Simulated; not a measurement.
# B2W4Ga4ErV2, PBE: a self-consistent calculation at fixed positions

Program: an electronic-structure code (development build), plane waves with its own PAW datasets. The cell is a stack of two films. It was generated, and needn't be a real material.

## Input

Lengths are in Å, energies in eV and positions fractional. Keys for the starting density, mixing and convergence are left out.

```yaml
crystal:
  lattice:
    - [5.065768, 0.001452, -0.000135]
    - [-1.276721, 4.893814, 5.7e-05]
    - [-0.000221, 3.9e-05, 8.301733]
  atoms:
    - { symbol: B, position: [0.519319, 0.114431, 0.095289] }
    - { symbol: B, position: [0.308008, 0.335919, 0.281342] }
    - { symbol: W, position: [0.395524, 0.579605, 0.053875] }
    - { symbol: W, position: [0.974748, 0.991258, 0.135679] }
    - { symbol: W, position: [0.44963, 0.868886, 0.314799] }
    - { symbol: W, position: [0.838472, 0.459293, 0.245785] }
    - { symbol: Ga, position: [0.423999, 0.112693, 0.872044] }
    - { symbol: Ga, position: [0.796281, 0.510303, 0.877523] }
    - { symbol: Ga, position: [0.148174, 0.135702, 0.532059] }
    - { symbol: Ga, position: [0.721523, 0.723825, 0.521643] }
    - { symbol: Er, position: [0.286561, 0.621713, 0.69918] }
    - { symbol: V, position: [0.683959, 0.202636, 0.544832] }
    - { symbol: V, position: [0.85763, 0.023383, 0.830907] }
kpoints:
  mp_grid: { grid: [4, 4, 2], shift: [0.0, 0.0, 0.5] }
magnetization:
  spin_polarized: false
scf:
  occupations: { method: fermi_dirac }
  lower_state_search: "off"
hamiltonian:
  pseudopotentials: { kind: paw }
  xc: pbe
basis:
  ecutwfc: 420
```

## Result

- Free energy: -74889.2847 eV per cell, -5760.7142 eV per atom (its zero depends on the PAW datasets)
- Energy extrapolated to zero smearing: -74888.8858 eV per cell
- Valence electrons: 162
- k-points at the start of the run: 16
- Spin: not polarised

Electrons near each atom are the smooth valence density's integral over a sphere (radii in Å: B 1.15, W 1.40, Ga 1.40, Er 1.40, V 1.40). The spheres may overlap, only waves up to 11 Å⁻¹ are summed, and the values aren't ionic charges.

| Atom | Electrons |
|---|---|
| B 1 | 3.00 |
| B 2 | 2.69 |
| W 3 | 12.43 |
| W 4 | 12.33 |
| W 5 | 12.56 |
| W 6 | 12.28 |
| Ga 7 | 12.66 |
| Ga 8 | 12.32 |
| Ga 9 | 12.25 |
| Ga 10 | 12.52 |
| Er 11 | 20.20 |
| V 12 | 12.31 |
| V 13 | 12.26 |

Long-wave Fourier components of the smooth valence density, as its integral over the cell times exp(-iG·r), in electrons:

| h k l | d, Å | Re | Im |
|---|---|---|---|
| 0 0 1 | 8.302 | -1.68 | 12.6 |
| 1 0 0 | 4.902 | -9.32 | 7.21 |
| 0 1 0 | 4.894 | 2.23 | 4.49 |
| 1 0 -1 | 4.221 | -5.32 | 1.98 |
| 1 0 1 | 4.221 | 7.36 | -3.01 |
| 0 1 1 | 4.216 | -3.33 | -4.58 |
| 0 1 -1 | 4.216 | -5.29 | 2.84 |
| 0 0 2 | 4.151 | -2.14 | -3.28 |
| 1 -1 0 | 4.005 | -0.69 | 8.78 |
| 1 -1 -1 | 3.607 | 6.06 | -4.35 |
| 1 -1 1 | 3.607 | -4.93 | -9.11 |
| 1 0 -2 | 3.168 | 10.4 | 16.9 |
| 1 0 2 | 3.168 | -18.4 | 3.01 |
| 0 1 2 | 3.166 | 14.8 | -2.67 |

This state isn't known to be the ground state.
